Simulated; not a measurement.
# Te4Ge2S4, a composed functional: a self-consistent calculation at fixed positions

Program: an electronic-structure code (development build), plane waves with its own PAW datasets. The cell is a known structure type with other elements put in, then strained and with its atoms displaced. It was generated, and needn't be a real material.

## Input

Lengths are in Å, energies in eV and positions fractional. Keys for the starting density, mixing and convergence are left out.

```yaml
crystal:
  lattice:
    - [-0.020177, 3.952078, 0.018047]
    - [5.498831, -2.003432, -0.002777]
    - [-0.071375, 1.924785, -11.439904]
  atoms:
    - { symbol: Te, position: [0.963648, 0.740578, 0.819929] }
    - { symbol: Te, position: [0.051641, 0.261188, 0.174915] }
    - { symbol: Te, position: [0.803575, 0.225324, 0.60318] }
    - { symbol: Te, position: [0.176924, 0.756284, 0.398521] }
    - { symbol: Ge, position: [0.401526, 0.780321, 0.980718] }
    - { symbol: Ge, position: [0.611689, 0.233913, 0.025971] }
    - { symbol: S, position: [0.1898, 0.194676, 0.766516] }
    - { symbol: S, position: [0.790262, 0.81737, 0.234155] }
    - { symbol: S, position: [0.616647, 0.784641, 0.589911] }
    - { symbol: S, position: [0.416157, 0.218087, 0.404932] }
kpoints:
  mp_grid: { grid: [3, 2, 1], shift: [0, 0, 0] }
magnetization:
  spin_polarized: false
scf:
  occupations: { method: fermi_dirac }
hamiltonian:
  pseudopotentials: { kind: paw }
  xc:
    exchange: pbe
    correlation: pbe
    exx: { coeff: 0.295, omega: 0.209 }
basis:
  ecutwfc: 420
```

## Result

The hybrid ran on the mesh above. Its free energy and density were then corrected to a 5×4×2 mesh, by adding the change that a PBE run showed between the two meshes.

- Free energy: -40139.4267 eV per cell, -4013.9427 eV per atom (its zero depends on the PAW datasets)
- Valence electrons: 116
- k-points at the start of the run: 4
- Spin: not polarised

Electrons near each atom are the smooth valence density's integral over a sphere (radii in Å: Te 1.40, Ge 1.40, S 1.32). The spheres may overlap, only waves up to 11 Å⁻¹ are summed, and the values aren't ionic charges.

| Atom | Electrons |
|---|---|
| Te 1 | 14.03 |
| Te 2 | 14.09 |
| Te 3 | 13.87 |
| Te 4 | 13.82 |
| Ge 5 | 12.74 |
| Ge 6 | 12.84 |
| S 7 | 5.18 |
| S 8 | 5.18 |
| S 9 | 5.22 |
| S 10 | 5.17 |

Long-wave Fourier components of the smooth valence density, as its integral over the cell times exp(-iG·r), in electrons:

| h k l | d, Å | Re | Im |
|---|---|---|---|
| 0 0 1 | 11.448 | 7.50 | -0.38 |
| 0 0 2 | 5.724 | 9.22 | -1.39 |
| 0 1 0 | 5.488 | 9.78 | -0.17 |
| 0 1 -1 | 4.962 | 7.20 | -1.50 |
| 0 1 1 | 4.936 | -8.27 | 0.08 |
| 0 1 -2 | 3.975 | 39.9 | 1.13 |
| 0 1 2 | 3.949 | -34.9 | -0.97 |
| 0 0 3 | 3.816 | 4.80 | -2.39 |
| 1 -1 0 | 3.685 | -20.3 | 0.13 |
| 1 -1 1 | 3.678 | 8.20 | 0.27 |
| 1 0 0 | 3.665 | 9.00 | 0.91 |
| 1 0 1 | 3.652 | -20.4 | -0.02 |
| 1 -1 -1 | 3.360 | -7.46 | 0.70 |
| 1 0 -1 | 3.348 | 1.18 | -1.22 |

This state isn't known to be the ground state.
